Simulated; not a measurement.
# Br8Sn2, r2SCAN: a self-consistent calculation at fixed positions

Program: an electronic-structure code (development build), plane waves with its own PAW datasets. The cell is a known structure type with other elements put in, at an estimated volume. It was generated, and needn't be a real material.

## Input

Lengths are in Å, energies in eV and positions fractional. Keys for the starting density, mixing and convergence are left out.

```yaml
crystal:
  lattice:
    - [-4.385217, 4.385217, 3.954348]
    - [4.385217, -4.385217, 3.954348]
    - [4.385217, 4.385217, -3.954348]
  atoms:
    - { symbol: Br, position: [0.361, 0.804, 0.557] }
    - { symbol: Br, position: [0.804, 0.747, 0.443] }
    - { symbol: Br, position: [0.747, 0.804, 0.943] }
    - { symbol: Br, position: [0.804, 0.361, 0.057] }
    - { symbol: Br, position: [0.639, 0.196, 0.443] }
    - { symbol: Br, position: [0.196, 0.639, 0.943] }
    - { symbol: Br, position: [0.253, 0.196, 0.057] }
    - { symbol: Br, position: [0.196, 0.253, 0.557] }
    - { symbol: Sn, position: [0.125, 0.875, 0.25] }
    - { symbol: Sn, position: [0.875, 0.125, 0.75] }
kpoints:
  mp_grid: { grid: [3, 3, 3], shift: [0.0, 0.0, 0.0] }
magnetization:
  spin_polarized: false
scf:
  occupations: { method: fermi_dirac }
  lower_state_search: "off"
hamiltonian:
  pseudopotentials: { kind: paw }
  xc: r2scan
basis:
  ecutwfc: 500
```

## Result

- Free energy: -34424.4612 eV per cell, -3442.4461 eV per atom (its zero depends on the PAW datasets)
- Energy extrapolated to zero smearing: -34424.4026 eV per cell
- Valence electrons: 84
- k-points at the start of the run: 6
- Spin: not polarised

Electrons near each atom are the smooth valence density's integral over a sphere (radii in Å: Br 1.40, Sn 1.40). The spheres may overlap, only waves up to 11 Å⁻¹ are summed, and the values aren't ionic charges.

| Atom | Electrons |
|---|---|
| Br 1 | 6.01 |
| Br 2 | 6.01 |
| Br 3 | 6.01 |
| Br 4 | 6.01 |
| Br 5 | 6.01 |
| Br 6 | 6.01 |
| Br 7 | 6.01 |
| Br 8 | 6.01 |
| Sn 9 | 11.86 |
| Sn 10 | 11.86 |

Long-wave Fourier components of the smooth valence density, as its integral over the cell times exp(-iG·r), in electrons:

| h k l | d, Å | Re | Im |
|---|---|---|---|
| 0 1 0 | 5.873 | 16.4 | 0.00 |
| 0 1 -1 | 5.873 | -16.4 | 0.00 |
| 1 0 0 | 5.873 | 16.4 | 0.00 |
| 1 0 -1 | 5.873 | 16.4 | 0.00 |
| 1 -1 1 | 4.385 | -24.5 | 0.00 |
| 1 -1 -1 | 4.385 | 24.5 | 0.00 |
| 0 1 1 | 3.514 | 4.29 | 0.00 |
| 0 1 -2 | 3.514 | -4.29 | 0.00 |
| 1 0 1 | 3.514 | -4.29 | 0.00 |
| 1 0 -2 | 3.514 | -4.29 | 0.00 |
| 1 -2 0 | 3.514 | -4.29 | 0.00 |
| 1 -2 1 | 3.514 | -4.29 | 0.00 |
| 2 -1 0 | 3.514 | -4.29 | 0.00 |
| 2 -1 -1 | 3.514 | 4.29 | 0.00 |

This state isn't known to be the ground state.
